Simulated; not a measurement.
# KMgF3, a composed functional: a self-consistent calculation at fixed positions

Program: an electronic-structure code (development build), plane waves with its own PAW datasets. The cell is strained, with displaced atoms. It was generated, and needn't be a real material.

## Input

Lengths are in Å, energies in eV and positions fractional. Keys for the starting density, mixing and convergence are left out.

```yaml
crystal:
  lattice:
    - [3.979334, 0.000141, -0.003813]
    - [0.000141, 3.979954, -0.000517]
    - [-0.003813, -0.000517, 3.97178]
  atoms:
    - { symbol: K, position: [0.503632, 0.453132, 0.530447] }
    - { symbol: Mg, position: [0.99498, 0.94457, 0.967113] }
    - { symbol: F, position: [0.458793, 0.995879, 0.017265] }
    - { symbol: F, position: [0.97523, 0.461898, 0.990063] }
    - { symbol: F, position: [0.981873, 0.988234, 0.5096] }
kpoints:
  mp_grid: { grid: [5, 5, 5], shift: [0.5, 0.0, 0.5] }
magnetization:
  spin_polarized: false
scf:
  occupations: { method: methfessel_paxton, width: 0.0388 }
  lower_state_search: "off"
hamiltonian:
  pseudopotentials: { kind: paw }
  xc: { exchange: { rpw86: 0.18, pbe: 0.82 }, correlation: lda }
basis:
  ecutwfc: 420
```

## Result

- Free energy: -5964.4378 eV per cell, -1192.8876 eV per atom (its zero depends on the PAW datasets)
- Energy extrapolated to zero smearing: -5964.4378 eV per cell
- Valence electrons: 40
- k-points at the start of the run: 63
- Spin: not polarised

Electrons near each atom are the smooth valence density's integral over a sphere (radii in Å: K 1.40, Mg 1.40, F 0.96). The spheres may overlap, only waves up to 11 Å⁻¹ are summed, and the values aren't ionic charges.

| Atom | Electrons |
|---|---|
| K 1 | 7.89 |
| Mg 2 | 10.14 |
| F 3 | 6.79 |
| F 4 | 6.79 |
| F 5 | 6.80 |

Long-wave Fourier components of the smooth valence density, as its integral over the cell times exp(-iG·r), in electrons:

| h k l | d, Å | Re | Im |
|---|---|---|---|
| 0 1 0 | 3.980 | 7.78 | 0.00 |
| 1 0 0 | 3.979 | 7.92 | 0.45 |
| 0 0 1 | 3.972 | 7.73 | 2.90 |
| 1 1 0 | 2.814 | 6.16 | 1.25 |
| 1 -1 0 | 2.814 | 5.87 | -4.24 |
| 1 0 -1 | 2.814 | 6.54 | -2.81 |
| 0 1 -1 | 2.812 | 5.75 | 2.24 |
| 0 1 1 | 2.811 | 5.45 | 2.03 |
| 1 0 1 | 2.808 | 5.92 | 0.69 |
| 1 1 -1 | 2.298 | -10.3 | -5.04 |
| 1 -1 -1 | 2.297 | -11.8 | -4.06 |
| 1 -1 1 | 2.295 | -10.9 | 0.73 |
| 1 1 1 | 2.295 | -11.8 | -0.26 |
| 0 2 0 | 1.990 | 18.4 | 7.98 |

This state isn't known to be the ground state.
